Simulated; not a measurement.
# PrBi, PBE: a self-consistent calculation at fixed positions

Program: an electronic-structure code (development build), plane waves with its own PAW datasets. The cell matches entry 9008699 of the Crystallography Open Database, at 1.002 times its volume per atom.

## Input

Lengths are in Å, energies in eV and positions fractional. Keys for the starting density, mixing and convergence are left out.

```yaml
crystal:
  lattice:
    - [0.0, 3.225751, 3.225751]
    - [3.225751, 0.0, 3.225751]
    - [3.225751, 3.225751, 0.0]
  atoms:
    - { symbol: Pr, position: [0.0, 0.0, 0.0] }
    - { symbol: Bi, position: [0.5, 0.5, 0.5] }
kpoints:
  mp_grid: { grid: [5, 5, 5], shift: [0.0, 0.0, 0.0] }
magnetization:
  spin_polarized: false
scf:
  occupations: { method: fermi_dirac }
  lower_state_search: "off"
hamiltonian:
  pseudopotentials: { kind: paw }
  xc: pbe
basis:
  ecutwfc: 420
```

## Result

- Free energy: -19332.3308 eV per cell, -9666.1654 eV per atom (its zero depends on the PAW datasets)
- Energy extrapolated to zero smearing: -19332.0798 eV per cell
- Valence electrons: 28
- k-points at the start of the run: 10
- Spin: not polarised

Electrons near each atom are the smooth valence density's integral over a sphere (radii in Å: Pr 1.40, Bi 1.40). The spheres may overlap, only waves up to 11 Å⁻¹ are summed, and the values aren't ionic charges.

| Atom | Electrons |
|---|---|
| Pr 1 | 10.39 |
| Bi 2 | 13.05 |

Long-wave Fourier components of the smooth valence density, as its integral over the cell times exp(-iG·r), in electrons:

| h k l | d, Å | Re | Im |
|---|---|---|---|
| 0 0 1 | 3.725 | -2.51 | 0.00 |
| 0 1 0 | 3.725 | -2.51 | 0.00 |
| 1 0 0 | 3.725 | -2.51 | 0.00 |
| 1 1 1 | 3.725 | -2.51 | 0.00 |
| 0 1 1 | 3.226 | 14.7 | 0.00 |
| 1 0 1 | 3.226 | 14.7 | 0.00 |
| 1 1 0 | 3.226 | 14.7 | 0.00 |
| 0 1 -1 | 2.281 | 8.89 | 0.00 |
| 1 0 -1 | 2.281 | 8.89 | 0.00 |
| 1 1 2 | 2.281 | 8.89 | 0.00 |
| 1 2 1 | 2.281 | 8.89 | 0.00 |
| 1 -1 0 | 2.281 | 8.89 | 0.00 |
| 2 1 1 | 2.281 | 8.89 | 0.00 |
| 0 1 2 | 1.945 | -1.78 | 0.00 |

This state isn't known to be the ground state.
